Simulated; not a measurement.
# Pt3Sc, a composed functional: a self-consistent calculation at fixed positions

Program: an electronic-structure code (development build), plane waves with its own PAW datasets. The cell is a known structure type with other elements put in, at an estimated volume. It was generated, and needn't be a real material.

## Input

Lengths are in Å, energies in eV and positions fractional. Keys for the starting density, mixing and convergence are left out.

```yaml
crystal:
  lattice:
    - [4.070669, 0.0, 0.0]
    - [0.0, 4.070669, 0.0]
    - [0.0, 0.0, 4.070669]
  atoms:
    - { symbol: Pt, position: [0.0, 0.5, 0.5] }
    - { symbol: Pt, position: [0.5, 0.0, 0.5] }
    - { symbol: Pt, position: [0.5, 0.5, 0.0] }
    - { symbol: Sc, position: [0.0, 0.0, 0.0] }
kpoints:
  mp_grid: { grid: [5, 5, 5], shift: [0.0, 0.0, 0.0] }
magnetization:
  spin_polarized: false
scf:
  occupations: { method: cold, width: 0.0374 }
  lower_state_search: "off"
hamiltonian:
  pseudopotentials: { kind: paw }
  xc:
    exchange: { pbe: { weight: 1.0, kappa: 0.852, mu: 0.2146 } }
    correlation: lyp
basis:
  ecutwfc: 420
```

## Result

- Free energy: -39647.5219 eV per cell, -9911.8805 eV per atom (its zero depends on the PAW datasets)
- Energy extrapolated to zero smearing: -39647.5219 eV per cell
- Valence electrons: 65
- k-points at the start of the run: 10
- Spin: not polarised

Electrons near each atom are the smooth valence density's integral over a sphere (radii in Å: Pt 1.40, Sc 1.40). The spheres may overlap, only waves up to 11 Å⁻¹ are summed, and the values aren't ionic charges.

| Atom | Electrons |
|---|---|
| Pt 1 | 17.00 |
| Pt 2 | 17.00 |
| Pt 3 | 17.00 |
| Sc 4 | 9.67 |

Long-wave Fourier components of the smooth valence density, as its integral over the cell times exp(-iG·r), in electrons:

| h k l | d, Å | Re | Im |
|---|---|---|---|
| 0 0 1 | 4.071 | -5.70 | 0.00 |
| 0 1 0 | 4.071 | -5.70 | 0.00 |
| 1 0 0 | 4.071 | -5.70 | 0.00 |
| 0 1 1 | 2.878 | -4.38 | 0.00 |
| 0 1 -1 | 2.878 | -4.38 | 0.00 |
| 1 0 1 | 2.878 | -4.38 | 0.00 |
| 1 0 -1 | 2.878 | -4.38 | 0.00 |
| 1 1 0 | 2.878 | -4.38 | 0.00 |
| 1 -1 0 | 2.878 | -4.38 | 0.00 |
| 1 1 1 | 2.350 | 29.5 | 0.00 |
| 1 1 -1 | 2.350 | 29.5 | 0.00 |
| 1 -1 1 | 2.350 | 29.5 | 0.00 |
| 1 -1 -1 | 2.350 | 29.5 | 0.00 |
| 0 0 2 | 2.035 | 23.9 | 0.00 |

This state isn't known to be the ground state.
